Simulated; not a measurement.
# Ru2Si2Gd2, r2SCAN: a self-consistent calculation at fixed positions

Program: an electronic-structure code (development build), plane waves with its own PAW datasets. The cell is a slab in vacuum. It was generated, and needn't be a real material.

## Input

Lengths are in Å, energies in eV and positions fractional. Keys for the starting density, mixing and convergence are left out.

```yaml
crystal:
  lattice:
    - [6.479489, 0.0, 0.0]
    - [0.000227, 3.991371, 0.0]
    - [0.0, 0.0, 12.195473]
  atoms:
    - { symbol: Ru, position: [0.99546, 0.747309, 0.077673] }
    - { symbol: Ru, position: [0.004249, 0.228132, 0.247416] }
    - { symbol: Si, position: [0.179177, 0.240539, 0.082148] }
    - { symbol: Si, position: [0.834876, 0.718465, 0.247478] }
    - { symbol: Gd, position: [0.678301, 0.239691, 0.081629] }
    - { symbol: Gd, position: [0.335804, 0.728466, 0.24283] }
kpoints:
  mp_grid: { grid: [3, 5, 1], shift: [0.5, 0.0, 0.0] }
magnetization:
  spin_polarized: false
scf:
  occupations: { method: fermi_dirac }
  lower_state_search: standard
hamiltonian:
  pseudopotentials: { kind: paw }
  xc: r2scan
basis:
  ecutwfc: 500
```

## Result

- Free energy: -31735.5177 eV per cell, -5289.2529 eV per atom (its zero depends on the PAW datasets)
- Energy extrapolated to zero smearing: -31735.3723 eV per cell
- Valence electrons: 76
- k-points at the start of the run: 8
- Spin: not polarised

Electrons near each atom are the smooth valence density's integral over a sphere (radii in Å: Ru 1.40, Si 1.40, Gd 1.40). The spheres may overlap, only waves up to 11 Å⁻¹ are summed, and the values aren't ionic charges.

| Atom | Electrons |
|---|---|
| Ru 1 | 15.50 |
| Ru 2 | 15.55 |
| Si 3 | 3.82 |
| Si 4 | 3.91 |
| Gd 5 | 15.93 |
| Gd 6 | 15.90 |

Long-wave Fourier components of the smooth valence density, as the integral over the cell of the density times exp(-iG·r), in electrons:

| h k l | d, Å | Re | Im |
|---|---|---|---|
| 0 0 1 | 12.195 | 33.0 | -54.0 |
| 1 0 0 | 6.479 | 16.9 | 0.55 |
| 0 0 2 | 6.098 | -15.1 | -29.5 |
| 1 0 1 | 5.722 | 2.38 | -2.35 |
| 1 0 -1 | 5.722 | 12.6 | 20.7 |
| 1 0 2 | 4.441 | 5.73 | 9.52 |
| 1 0 -2 | 4.441 | -10.2 | 21.4 |
| 0 0 3 | 4.065 | -1.09 | -0.09 |
| 0 1 0 | 3.991 | 0.25 | -0.02 |
| 0 1 1 | 3.793 | 1.61 | -1.63 |
| 0 1 -1 | 3.793 | -0.47 | -1.86 |
| 1 0 3 | 3.443 | 19.8 | 0.96 |
| 1 0 -3 | 3.443 | -17.5 | 2.36 |
| 1 1 0 | 3.398 | 18.7 | 0.98 |

This state isn't known to be the ground state. Spin polarisation was switched off, and a magnetic state may lie much lower.
